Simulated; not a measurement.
# NGeCa3, r2SCAN: a self-consistent calculation at fixed positions

Program: an electronic-structure code (development build), plane waves with its own PAW datasets. The cell is a known structure type with other elements put in, at an estimated volume, with no exact symmetry. It was generated, and needn't be a real material.

## Input

Lengths are in Å, energies in eV and positions fractional. Keys for the starting density, mixing and convergence are left out.

```yaml
crystal:
  lattice:
    - [4.73096994, -0.0038821, -0.00268569]
    - [-0.0038821, 4.72732891, 0.00281619]
    - [-0.00268569, 0.00281619, 4.74778439]
  atoms:
    - { symbol: "N", position: [0.518446, 0.452707, 0.503045] }
    - { symbol: Ge, position: [0.967843, 0.005835, 0.016518] }
    - { symbol: Ca, position: [0.996528, 0.516006, 0.511944] }
    - { symbol: Ca, position: [0.493414, 0.020388, 0.535338] }
    - { symbol: Ca, position: [0.502811, 0.50881, 0.024712] }
kpoints:
  mp_grid: { grid: [4, 4, 4], shift: [0.5, 0.0, 0.5] }
magnetization:
  spin_polarized: false
scf:
  occupations: { method: fermi_dirac }
  lower_state_search: "off"
hamiltonian:
  pseudopotentials: { kind: paw }
  xc: r2scan
basis:
  ecutwfc: 500
```

## Result

- Free energy: -10156.6183 eV per cell, -2031.3237 eV per atom (its zero depends on the PAW datasets)
- Energy extrapolated to zero smearing: -10156.5581 eV per cell
- Valence electrons: 49
- k-points at the start of the run: 32
- Spin: not polarised

Electrons near each atom are the smooth valence density's integral over a sphere (radii in Å: N 1.02, Ge 1.40, Ca 1.40). The spheres may overlap, only waves up to 11 Å⁻¹ are summed, and the values aren't ionic charges.

| Atom | Electrons |
|---|---|
| N 1 | 4.89 |
| Ge 2 | 12.83 |
| Ca 3 | 8.58 |
| Ca 4 | 8.75 |
| Ca 5 | 8.58 |

Long-wave Fourier components of the smooth valence density, as its integral over the cell times exp(-iG·r), in electrons:

| h k l | d, Å | Re | Im |
|---|---|---|---|
| 0 0 1 | 4.748 | -0.15 | -0.10 |
| 1 0 0 | 4.731 | -0.40 | 2.94 |
| 0 1 0 | 4.727 | 0.04 | -1.60 |
| 1 0 -1 | 3.353 | 7.58 | 2.89 |
| 0 1 1 | 3.352 | 8.31 | 1.97 |
| 1 0 1 | 3.349 | 8.10 | 0.76 |
| 0 1 -1 | 3.348 | 7.97 | 0.58 |
| 1 -1 0 | 3.347 | 7.65 | -0.70 |
| 1 1 0 | 3.341 | 7.93 | 2.98 |
| 1 -1 -1 | 2.738 | 20.6 | 8.32 |
| 1 -1 1 | 2.733 | 21.6 | 1.96 |
| 1 1 1 | 2.732 | 21.0 | -3.50 |
| 1 1 -1 | 2.732 | 21.1 | 2.88 |
| 0 0 2 | 2.374 | 23.6 | -5.77 |

This state isn't known to be the ground state.
